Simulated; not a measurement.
# Se4Ge4, r2SCAN: a self-consistent calculation at fixed positions

Program: an electronic-structure code (development build), plane waves with its own PAW datasets. The cell is a crystal's, with a point defect. It was generated, and needn't be a real material.

## Input

Lengths are in Å, energies in eV and positions fractional. Keys for the starting density, mixing and convergence are left out.

```yaml
crystal:
  lattice:
    - [4.299175, -0.048353, 0.107679]
    - [-0.042171, 3.845032, 0.00627]
    - [0.265265, 0.01771, 10.668687]
  atoms:
    - { symbol: Se, position: [0.108255, 0.178688, 0.874581] }
    - { symbol: Ge, position: [0.315047, 0.210182, 0.359673] }
    - { symbol: Ge, position: [0.51761, 0.73266, 0.638926] }
    - { symbol: Ge, position: [0.908518, 0.717038, 0.10625] }
    - { symbol: Se, position: [0.623408, 0.192374, 0.144785] }
    - { symbol: Se, position: [0.031254, 0.215514, 0.642899] }
    - { symbol: Ge, position: [0.01597, 0.788374, 0.343542] }
    - { symbol: Se, position: [0.481998, 0.731031, 0.867261] }
kpoints:
  mp_grid: { grid: [4, 5, 2], shift: [0.5, 0.0, 0.0] }
magnetization:
  spin_polarized: false
scf:
  occupations: { method: gaussian, width: 0.2134 }
  lower_state_search: "off"
hamiltonian:
  pseudopotentials: { kind: paw }
  xc: r2scan
basis:
  ecutwfc: 500
```

## Result

- Free energy: -39119.8251 eV per cell, -4889.9781 eV per atom (its zero depends on the PAW datasets)
- Energy extrapolated to zero smearing: -39119.7781 eV per cell
- Valence electrons: 120
- k-points at the start of the run: 20
- Spin: not polarised

Electrons near each atom are the smooth valence density's integral over a sphere (radii in Å: Se 1.40, Ge 1.40). The spheres may overlap, only waves up to 11 Å⁻¹ are summed, and the values aren't ionic charges.

| Atom | Electrons |
|---|---|
| Se 1 | 14.99 |
| Ge 2 | 13.19 |
| Ge 3 | 12.63 |
| Ge 4 | 13.07 |
| Se 5 | 15.27 |
| Se 6 | 14.94 |
| Ge 7 | 13.22 |
| Se 8 | 15.08 |

Long-wave Fourier components of the smooth valence density, as its integral over the cell times exp(-iG·r), in electrons:

| h k l | d, Å | Re | Im |
|---|---|---|---|
| 0 0 1 | 10.659 | 6.94 | 2.54 |
| 0 0 2 | 5.329 | -14.2 | 0.11 |
| 1 0 0 | 4.294 | 5.75 | -7.21 |
| 1 0 1 | 4.054 | 5.80 | 5.96 |
| 1 0 -1 | 3.916 | -13.2 | 16.7 |
| 0 1 0 | 3.844 | 12.8 | -1.08 |
| 0 1 1 | 3.621 | -2.18 | 0.62 |
| 0 1 -1 | 3.611 | 1.59 | 5.37 |
| 0 0 3 | 3.553 | 6.10 | 4.49 |
| 1 0 2 | 3.429 | 32.3 | 3.49 |
| 1 0 -2 | 3.265 | -29.3 | 0.43 |
| 0 1 2 | 3.124 | -5.32 | 7.59 |
| 0 1 -2 | 3.112 | -0.85 | -2.25 |
| 1 -1 0 | 2.897 | 18.4 | 5.57 |

This state isn't known to be the ground state.
